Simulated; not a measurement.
# S6Cs4, B3LYP: a self-consistent calculation at fixed positions

Program: an electronic-structure code (development build), plane waves with its own PAW datasets. The cell is strained, with displaced atoms. It was generated, and needn't be a real material.

## Input

Lengths are in Å, energies in eV and positions fractional. Keys for the starting density, mixing and convergence are left out.

```yaml
crystal:
  lattice:
    - [3.852893, 5.410308, 0.044403]
    - [3.918335, -5.456444, -0.131126]
    - [0.091211, -0.13015, -8.109903]
  atoms:
    - { symbol: S, position: [0.791686, 0.215185, 0.001012] }
    - { symbol: S, position: [0.210706, 0.7862, 0.500318] }
    - { symbol: Cs, position: [0.107176, 0.898748, 0.033059] }
    - { symbol: Cs, position: [0.894045, 0.104831, 0.53297] }
    - { symbol: S, position: [0.05342, 0.381055, 0.142955] }
    - { symbol: S, position: [0.942239, 0.612592, 0.640131] }
    - { symbol: S, position: [0.616167, 0.94783, 0.145367] }
    - { symbol: S, position: [0.386628, 0.051275, 0.647075] }
    - { symbol: Cs, position: [0.571367, 0.435229, 0.315272] }
    - { symbol: Cs, position: [0.425295, 0.562135, 0.819707] }
kpoints:
  mp_grid: { grid: [2, 2, 1], shift: [0, 0, 0] }
magnetization:
  spin_polarized: false
scf:
  occupations: { method: fermi_dirac }
hamiltonian:
  pseudopotentials: { kind: paw }
  xc: b3lyp
basis:
  ecutwfc: 420
```

## Result

The hybrid ran on the mesh above. Its free energy and density were then corrected to a 3×3×3 mesh, by adding the change that a BLYP run showed between the two meshes.

- Free energy: -28197.4162 eV per cell, -2819.7416 eV per atom (its zero depends on the PAW datasets)
- Valence electrons: 72
- k-points at the start of the run: 4
- Spin: not polarised

Electrons near each atom are the smooth valence density's integral over a sphere (radii in Å: S 1.32, Cs 1.40). The spheres may overlap, only waves up to 11 Å⁻¹ are summed, and the values aren't ionic charges.

| Atom | Electrons |
|---|---|
| S 1 | 5.46 |
| S 2 | 5.40 |
| Cs 3 | 6.70 |
| Cs 4 | 6.70 |
| S 5 | 5.40 |
| S 6 | 5.38 |
| S 7 | 5.37 |
| S 8 | 5.32 |
| Cs 9 | 6.69 |
| Cs 10 | 6.69 |

Long-wave Fourier components of the smooth valence density, as its integral over the cell times exp(-iG·r), in electrons:

| h k l | d, Å | Re | Im |
|---|---|---|---|
| 0 0 1 | 8.105 | 0.16 | -0.14 |
| 0 1 0 | 6.354 | 2.72 | -0.36 |
| 1 0 0 | 6.285 | 3.02 | 0.02 |
| 1 -1 0 | 5.431 | -6.51 | 0.16 |
| 0 1 1 | 5.092 | -5.11 | -1.91 |
| 1 0 -1 | 4.968 | -5.66 | 1.05 |
| 1 0 1 | 4.965 | 5.46 | 0.96 |
| 0 1 -1 | 4.913 | 5.05 | -1.87 |
| 1 -1 -1 | 4.580 | -1.99 | 6.47 |
| 1 -1 1 | 4.447 | 2.48 | 6.03 |
| 0 0 2 | 4.053 | 6.29 | -12.0 |
| 1 1 0 | 3.885 | 11.1 | -0.27 |
| 1 1 1 | 3.534 | -0.15 | -0.28 |
| 0 1 2 | 3.475 | 10.9 | -8.84 |

This state isn't known to be the ground state.
